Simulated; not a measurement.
# Cu4Sc4O8, PBE: a self-consistent calculation at fixed positions

Program: an electronic-structure code (development build), plane waves with its own PAW datasets. The cell is a slab in vacuum. It was generated, and needn't be a real material.

## Input

Lengths are in Å, energies in eV and positions fractional. Keys for the starting density, mixing and convergence are left out.

```yaml
crystal:
  lattice:
    - [3.196162, 0.0, 0.0]
    - [1.598973, 11.611709, 0.0]
    - [0.0, 0.0, 22.58319017]
  atoms:
    - { symbol: Cu, position: [0.650069, 0.793184, 0.46874158] }
    - { symbol: Cu, position: [0.148075, 0.84947, 0.58673757] }
    - { symbol: Cu, position: [0.893033, 0.27463, 0.45266974] }
    - { symbol: Cu, position: [0.398267, 0.331096, 0.5695952] }
    - { symbol: Sc, position: [0.084011, 0.004496, 0.39278531] }
    - { symbol: Sc, position: [0.529969, 0.055019, 0.5166349] }
    - { symbol: Sc, position: [0.302313, 0.517179, 0.45317363] }
    - { symbol: Sc, position: [0.776009, 0.594152, 0.57707522] }
    - { symbol: O, position: [0.546637, 0.947611, 0.44815985] }
    - { symbol: O, position: [0.064745, 0.006364, 0.56955097] }
    - { symbol: O, position: [0.863412, 0.428515, 0.42789313] }
    - { symbol: O, position: [0.292934, 0.486196, 0.544708] }
    - { symbol: O, position: [0.745182, 0.641226, 0.48556058] }
    - { symbol: O, position: [0.225209, 0.692906, 0.60721469] }
    - { symbol: O, position: [0.007189, 0.127792, 0.46693822] }
    - { symbol: O, position: [0.479834, 0.179382, 0.58536398] }
kpoints:
  mp_grid: { grid: [6, 2, 1], shift: [0.5, 0.5, 0.0] }
magnetization:
  spin_polarized: false
scf:
  occupations: { method: fermi_dirac }
hamiltonian:
  pseudopotentials: { kind: paw }
  xc: pbe
basis:
  ecutwfc: 420
efield:
  axis: 3
  dipole_correction: true
  amplitude: 0.129
```

## Result

- Free energy: -39591.6578 eV per cell, -2474.4786 eV per atom (its zero depends on the PAW datasets)
- Energy extrapolated to zero smearing: -39591.5327 eV per cell
- Valence electrons: 168
- k-points at the start of the run: 6
- Spin: not polarised

Electrons near each atom are the smooth valence density's integral over a sphere (radii in Å: Cu 1.40, Sc 1.40, O 0.95). The spheres may overlap, only waves up to 11 Å⁻¹ are summed, and the values aren't ionic charges.

| Atom | Electrons |
|---|---|
| Cu 1 | 18.98 |
| Cu 2 | 18.76 |
| Cu 3 | 19.12 |
| Cu 4 | 18.89 |
| Sc 5 | 9.60 |
| Sc 6 | 10.20 |
| Sc 7 | 10.00 |
| Sc 8 | 9.83 |
| O 9 | 5.77 |
| O 10 | 5.64 |
| O 11 | 5.74 |
| O 12 | 5.73 |
| O 13 | 5.71 |
| O 14 | 5.68 |
| O 15 | 5.78 |
| O 16 | 5.49 |

Long-wave Fourier components of the smooth valence density, as its integral over the cell times exp(-iG·r), in electrons:

| h k l | d, Å | Re | Im |
|---|---|---|---|
| 0 0 1 | 22.583 | -153 | 9.57 |
| 0 1 0 | 11.612 | 6.41 | 0.50 |
| 0 0 2 | 11.292 | 112 | -15.1 |
| 0 1 1 | 10.327 | -11.1 | -3.21 |
| 0 1 -1 | 10.327 | 1.78 | 4.19 |
| 0 1 2 | 8.095 | 10.4 | 2.36 |
| 0 1 -2 | 8.095 | -9.20 | -7.76 |
| 0 0 3 | 7.528 | -59.6 | 13.4 |
| 0 1 3 | 6.316 | -5.24 | 0.81 |
| 0 1 -3 | 6.316 | 11.5 | 7.72 |
| 0 2 0 | 5.806 | -8.16 | 18.2 |
| 0 0 4 | 5.646 | 8.86 | -3.52 |
| 0 2 1 | 5.623 | 6.33 | -24.4 |
| 0 2 -1 | 5.623 | 10.1 | -7.97 |

This state isn't known to be the ground state.
